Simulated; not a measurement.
# Pt4Y2, r2SCAN: a self-consistent calculation at fixed positions

Program: an electronic-structure code (development build), plane waves with its own PAW datasets. The cell is a known structure type with other elements put in, then strained and with its atoms displaced. It was generated, and needn't be a real material.

## Input

Lengths are in Å, energies in eV and positions fractional. Keys for the starting density, mixing and convergence are left out.

```yaml
crystal:
  lattice:
    - [0.081247, 3.778847, 3.639685]
    - [3.820605, 0.034523, 3.686409]
    - [3.829657, 3.834623, 0.025471]
  atoms:
    - { symbol: Pt, position: [0.616219, 0.631716, 0.614947] }
    - { symbol: Pt, position: [0.133117, 0.615001, 0.615481] }
    - { symbol: Pt, position: [0.626444, 0.614801, 0.114096] }
    - { symbol: Pt, position: [0.621478, 0.093842, 0.648125] }
    - { symbol: "Y", position: [0.99436, 0.01073, 0.996143] }
    - { symbol: "Y", position: [0.219648, 0.263603, 0.260255] }
kpoints:
  mp_grid: { grid: [4, 4, 4], shift: [0.0, 0.0, 0.5] }
magnetization:
  spin_polarized: false
scf:
  occupations: { method: fermi_dirac }
  lower_state_search: "off"
hamiltonian:
  pseudopotentials: { kind: paw }
  xc: r2scan
basis:
  ecutwfc: 500
```

## Result

- Free energy: -57873.0615 eV per cell, -9645.5102 eV per atom (its zero depends on the PAW datasets)
- Energy extrapolated to zero smearing: -57873.0129 eV per cell
- Valence electrons: 94
- k-points at the start of the run: 32
- Spin: not polarised

Electrons near each atom are the smooth valence density's integral over a sphere (radii in Å: Pt 1.40, Y 1.40). The spheres may overlap, only waves up to 11 Å⁻¹ are summed, and the values aren't ionic charges.

| Atom | Electrons |
|---|---|
| Pt 1 | 17.32 |
| Pt 2 | 17.37 |
| Pt 3 | 17.35 |
| Pt 4 | 17.36 |
| Y 5 | 8.96 |
| Y 6 | 8.96 |

Long-wave Fourier components of the smooth valence density, as its integral over the cell times exp(-iG·r), in electrons:

| h k l | d, Å | Re | Im |
|---|---|---|---|
| 1 1 1 | 4.371 | -10.8 | -14.4 |
| 0 0 1 | 4.331 | -12.0 | 13.4 |
| 0 1 0 | 4.321 | -12.2 | 13.2 |
| 1 0 0 | 4.248 | -12.2 | 11.6 |
| 1 0 1 | 3.789 | -0.90 | -0.27 |
| 0 1 1 | 3.783 | -0.43 | 0.68 |
| 1 1 0 | 3.650 | -2.00 | -1.17 |
| 1 1 2 | 2.710 | 9.26 | -2.73 |
| 1 2 1 | 2.653 | 8.88 | -0.33 |
| 1 -1 0 | 2.646 | 8.71 | 4.64 |
| 0 1 -1 | 2.636 | 9.22 | -4.64 |
| 2 1 1 | 2.621 | 8.51 | 1.65 |
| 1 0 -1 | 2.601 | 8.38 | 4.40 |
| 1 2 2 | 2.300 | 16.0 | -13.4 |

This state isn't known to be the ground state.
